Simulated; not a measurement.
# Rh3BLu, a composed functional: a self-consistent calculation at fixed positions

Program: an electronic-structure code (development build), plane waves with its own PAW datasets. The cell is disordered. It was generated, and needn't be a real material.

## Input

Lengths are in Å, energies in eV and positions fractional. Keys for the starting density, mixing and convergence are left out.

```yaml
crystal:
  lattice:
    - [3.890463, 0.511334, -0.313664]
    - [-0.042583, 4.391934, -0.450563]
    - [-0.206795, -0.199244, 4.627656]
  atoms:
    - { symbol: Rh, position: [0.690095, 0.567042, 0.192707] }
    - { symbol: Rh, position: [0.750818, 0.095824, 0.442991] }
    - { symbol: Rh, position: [0.084453, 0.159725, 0.940466] }
    - { symbol: B, position: [0.161438, 0.78158, 0.190334] }
    - { symbol: Lu, position: [0.302853, 0.58927, 0.654834] }
kpoints:
  mp_grid: { grid: [5, 4, 4], shift: [0.0, 0.0, 0.5] }
magnetization:
  spin_polarized: false
scf:
  occupations: { method: cold, width: 0.0126 }
  lower_state_search: "off"
hamiltonian:
  pseudopotentials: { kind: paw }
  xc: { exchange: { b88: 0.36, pbe: 0.64 }, correlation: lyp }
basis:
  ecutwfc: 420
```

## Result

- Free energy: -34108.6945 eV per cell, -6821.7389 eV per atom (its zero depends on the PAW datasets)
- Energy extrapolated to zero smearing: -34108.6944 eV per cell
- Valence electrons: 79
- k-points at the start of the run: 40
- Spin: not polarised

Electrons near each atom are the smooth valence density's integral over a sphere (radii in Å: Rh 1.40, B 1.15, Lu 1.40). The spheres may overlap, only waves up to 11 Å⁻¹ are summed, and the values aren't ionic charges.

| Atom | Electrons |
|---|---|
| Rh 1 | 16.66 |
| Rh 2 | 16.42 |
| Rh 3 | 16.42 |
| B 4 | 2.92 |
| Lu 5 | 23.12 |

Long-wave Fourier components of the smooth valence density, as its integral over the cell times exp(-iG·r), in electrons:

| h k l | d, Å | Re | Im |
|---|---|---|---|
| 0 0 1 | 4.559 | -6.13 | 2.49 |
| 0 1 0 | 4.342 | -10.8 | -0.64 |
| 1 0 0 | 3.879 | 0.99 | -1.93 |
| 0 1 -1 | 3.370 | 2.67 | -2.05 |
| 1 0 -1 | 3.134 | -17.3 | -4.91 |
| 1 1 0 | 3.067 | 21.1 | -1.41 |
| 0 1 1 | 2.958 | 1.00 | -9.86 |
| 1 0 1 | 2.802 | 36.1 | -0.92 |
| 1 1 -1 | 2.789 | -1.00 | -34.3 |
| 1 -1 0 | 2.745 | 5.82 | 20.8 |
| 1 1 1 | 2.355 | -20.1 | -14.7 |
| 1 -1 1 | 2.354 | -1.56 | -16.5 |
| 1 -1 -1 | 2.349 | 31.6 | -9.74 |
| 0 0 2 | 2.279 | 0.28 | -8.07 |

This state isn't known to be the ground state.
